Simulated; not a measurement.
# P2Sr3O8, a composed functional: a self-consistent calculation at fixed positions

Program: an electronic-structure code (development build), plane waves with its own PAW datasets. The cell is strained, with displaced atoms. It was generated, and needn't be a real material.

## Input

Lengths are in Å, energies in eV and positions fractional. Keys for the starting density, mixing and convergence are left out.

```yaml
crystal:
  lattice:
    - [1.933697, -4.839785, 0.012983]
    - [1.944594, -2.021533, -4.423598]
    - [7.13867, 0.02027, -0.004563]
  atoms:
    - { symbol: P, position: [0.603733, 0.595731, 0.226051] }
    - { symbol: P, position: [0.420295, 0.409928, 0.760614] }
    - { symbol: Sr, position: [0.002066, 0.997887, 0.012823] }
    - { symbol: O, position: [0.713802, 0.236747, 0.327713] }
    - { symbol: O, position: [0.721831, 0.706004, 0.316017] }
    - { symbol: O, position: [0.26137, 0.722936, 0.302306] }
    - { symbol: O, position: [0.267028, 0.755613, 0.693333] }
    - { symbol: O, position: [0.752878, 0.294946, 0.683419] }
    - { symbol: O, position: [0.262746, 0.293359, 0.692709] }
    - { symbol: O, position: [0.665219, 0.652863, 0.008019] }
    - { symbol: O, position: [0.32297, 0.358386, 0.001313] }
    - { symbol: Sr, position: [0.793747, 0.790273, 0.619304] }
    - { symbol: Sr, position: [0.199554, 0.200996, 0.379428] }
kpoints:
  mp_grid: { grid: [4, 4, 3], shift: [0.5, 0.0, 0.5] }
magnetization:
  spin_polarized: false
scf:
  occupations: { method: fermi_dirac }
  lower_state_search: "off"
hamiltonian:
  pseudopotentials: { kind: paw }
  xc: { exchange: { rpw86: 0.74, pbe: 0.26 }, correlation: pbe }
basis:
  ecutwfc: 420
```

## Result

- Free energy: -16835.3517 eV per cell, -1295.0271 eV per atom (its zero depends on the PAW datasets)
- Energy extrapolated to zero smearing: -16835.3517 eV per cell
- Valence electrons: 88
- k-points at the start of the run: 24
- Spin: not polarised

Electrons near each atom are the smooth valence density's integral over a sphere (radii in Å: P 1.39, Sr 1.40, O 0.95). The spheres may overlap, only waves up to 11 Å⁻¹ are summed, and the values aren't ionic charges.

| Atom | Electrons |
|---|---|
| P 1 | 11.02 |
| P 2 | 10.30 |
| Sr 3 | 8.06 |
| O 4 | 5.89 |
| O 5 | 6.08 |
| O 6 | 5.99 |
| O 7 | 5.96 |
| O 8 | 6.01 |
| O 9 | 5.97 |
| O 10 | 6.05 |
| O 11 | 5.89 |
| Sr 12 | 8.13 |
| Sr 13 | 8.14 |

Long-wave Fourier components of the smooth valence density, as the integral over the cell of the density times exp(-iG·r), in electrons:

| h k l | d, Å | Re | Im |
|---|---|---|---|
| 0 0 1 | 6.453 | -4.65 | -0.79 |
| 0 1 0 | 4.428 | -5.51 | 0.64 |
| 1 0 0 | 4.410 | -2.73 | -0.09 |
| 1 1 1 | 4.404 | -3.88 | 0.03 |
| 0 1 1 | 4.128 | 2.63 | -0.30 |
| 1 0 1 | 4.106 | 3.54 | -0.81 |
| 1 1 0 | 4.082 | 4.27 | -1.35 |
| 1 1 2 | 3.312 | -3.48 | 0.19 |
| 0 1 -1 | 3.309 | -5.47 | 2.13 |
| 1 0 -1 | 3.305 | -4.62 | -2.08 |
| 0 0 2 | 3.227 | -8.36 | -1.07 |
| 0 1 2 | 2.957 | 8.68 | -0.35 |
| 1 0 2 | 2.946 | 7.38 | 0.36 |
| 1 1 -1 | 2.930 | 8.78 | 0.69 |

This state isn't known to be the ground state.
